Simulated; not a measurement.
# Ir6Ti2, r2SCAN: a self-consistent calculation at fixed positions

Program: an electronic-structure code (development build), plane waves with its own PAW datasets. The cell is a known structure type with other elements put in, at an estimated volume. It was generated, and needn't be a real material.

## Input

Lengths are in Å, energies in eV and positions fractional. Keys for the starting density, mixing and convergence are left out.

```yaml
crystal:
  lattice:
    - [2.721314, 4.713453, 0.0]
    - [-2.721314, 4.713453, 0.0]
    - [0.0, 0.0, 4.34954]
  atoms:
    - { symbol: Ir, position: [0.833, 0.833, 0.25] }
    - { symbol: Ir, position: [0.167, 0.666, 0.75] }
    - { symbol: Ir, position: [0.334, 0.833, 0.25] }
    - { symbol: Ir, position: [0.167, 0.167, 0.75] }
    - { symbol: Ir, position: [0.833, 0.334, 0.25] }
    - { symbol: Ir, position: [0.666, 0.167, 0.75] }
    - { symbol: Ti, position: [0.3333, 0.3334, 0.25] }
    - { symbol: Ti, position: [0.6666, 0.6667, 0.75] }
kpoints:
  mp_grid: { grid: [4, 4, 4], shift: [0.0, 0.0, 0.5] }
magnetization:
  spin_polarized: false
scf:
  occupations: { method: fermi_dirac }
  lower_state_search: "off"
hamiltonian:
  pseudopotentials: { kind: paw }
  xc: r2scan
basis:
  ecutwfc: 500
```

## Result

- Free energy: -76706.9967 eV per cell, -9588.3746 eV per atom (its zero depends on the PAW datasets)
- Energy extrapolated to zero smearing: -76706.9096 eV per cell
- Valence electrons: 126
- k-points at the start of the run: 14
- Spin: not polarised

Electrons near each atom are the smooth valence density's integral over a sphere (radii in Å: Ir 1.40, Ti 1.40). The spheres may overlap, only waves up to 11 Å⁻¹ are summed, and the values aren't ionic charges.

| Atom | Electrons |
|---|---|
| Ir 1 | 16.30 |
| Ir 2 | 16.30 |
| Ir 3 | 16.30 |
| Ir 4 | 16.30 |
| Ir 5 | 16.30 |
| Ir 6 | 16.30 |
| Ti 7 | 11.35 |
| Ti 8 | 11.35 |

Long-wave Fourier components of the smooth valence density, as the integral over the cell of the density times exp(-iG·r), in electrons:

| h k l | d, Å | Re | Im |
|---|---|---|---|
| 1 0 0 | 4.713 | 3.72 | 0.00 |
| 0 1 0 | 4.713 | 3.72 | 0.00 |
| 1 1 0 | 4.713 | 3.73 | 0.00 |
| 0 1 1 | 3.196 | 5.14 | 0.00 |
| 0 1 -1 | 3.196 | -5.14 | 0.00 |
| 1 0 1 | 3.196 | 5.14 | 0.00 |
| 1 0 -1 | 3.196 | -5.14 | 0.00 |
| 1 1 1 | 3.196 | -5.14 | 0.00 |
| 1 1 -1 | 3.196 | 5.14 | 0.00 |
| 1 -1 0 | 2.721 | -4.54 | 0.01 |
| 2 1 0 | 2.721 | -4.54 | 0.00 |
| 1 2 0 | 2.721 | -4.54 | 0.00 |
| 2 0 0 | 2.357 | -28.1 | 0.00 |
| 0 2 0 | 2.357 | -28.1 | 0.00 |

This state isn't known to be the ground state.
